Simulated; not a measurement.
# P2Ho2, r2SCAN: a self-consistent calculation at fixed positions

Program: an electronic-structure code (development build), plane waves with its own PAW datasets. The cell is a known structure type with other elements put in, at an estimated volume. It was generated, and needn't be a real material.

## Input

Lengths are in Å, energies in eV and positions fractional. Keys for the starting density, mixing and convergence are left out.

```yaml
crystal:
  lattice:
    - [4.272057, 0.0, 0.0]
    - [2.136029, -5.298535, 0.0]
    - [0.0, 0.0, -3.880563]
  atoms:
    - { symbol: P, position: [0.0745, 0.851, 0.75] }
    - { symbol: P, position: [0.9255, 0.149, 0.25] }
    - { symbol: Ho, position: [0.359, 0.282, 0.75] }
    - { symbol: Ho, position: [0.641, 0.718, 0.25] }
kpoints:
  mp_grid: { grid: [5, 4, 5], shift: [0.0, 0.5, 0.0] }
magnetization:
  spin_polarized: false
scf:
  occupations: { method: fermi_dirac }
  lower_state_search: standard
hamiltonian:
  pseudopotentials: { kind: paw }
  xc: r2scan
basis:
  ecutwfc: 500
```

## Result

- Free energy: -24178.8183 eV per cell, -6044.7046 eV per atom (its zero depends on the PAW datasets)
- Energy extrapolated to zero smearing: -24178.4498 eV per cell
- Valence electrons: 52
- k-points at the start of the run: 30
- Spin: not polarised

Electrons near each atom are the smooth valence density's integral over a sphere (radii in Å: P 1.39, Ho 1.40). The spheres may overlap, only waves up to 11 Å⁻¹ are summed, and the values aren't ionic charges.

| Atom | Electrons |
|---|---|
| P 1 | 4.57 |
| P 2 | 4.57 |
| Ho 3 | 18.92 |
| Ho 4 | 18.92 |

Long-wave Fourier components of the smooth valence density, as the integral over the cell of the density times exp(-iG·r), in electrons:

| h k l | d, Å | Re | Im |
|---|---|---|---|
| 0 1 0 | 5.298 | -2.81 | 0.00 |
| 1 0 0 | 3.962 | -15.0 | 0.00 |
| 1 1 0 | 3.962 | -15.0 | 0.00 |
| 0 1 1 | 3.131 | 24.1 | 0.00 |
| 0 1 -1 | 3.131 | -24.1 | 0.00 |
| 1 0 1 | 2.772 | 21.1 | 0.00 |
| 1 0 -1 | 2.772 | -21.1 | 0.00 |
| 1 1 1 | 2.772 | -21.1 | 0.00 |
| 1 1 -1 | 2.772 | 21.1 | 0.00 |
| 1 2 0 | 2.722 | 22.7 | 0.00 |
| 1 -1 0 | 2.722 | 22.7 | 0.00 |
| 0 2 0 | 2.649 | -23.8 | 0.00 |
| 1 2 1 | 2.229 | -11.1 | 0.00 |
| 1 2 -1 | 2.229 | 11.1 | 0.00 |

This state isn't known to be the ground state. Spin polarisation was switched off, and a magnetic state may lie much lower.
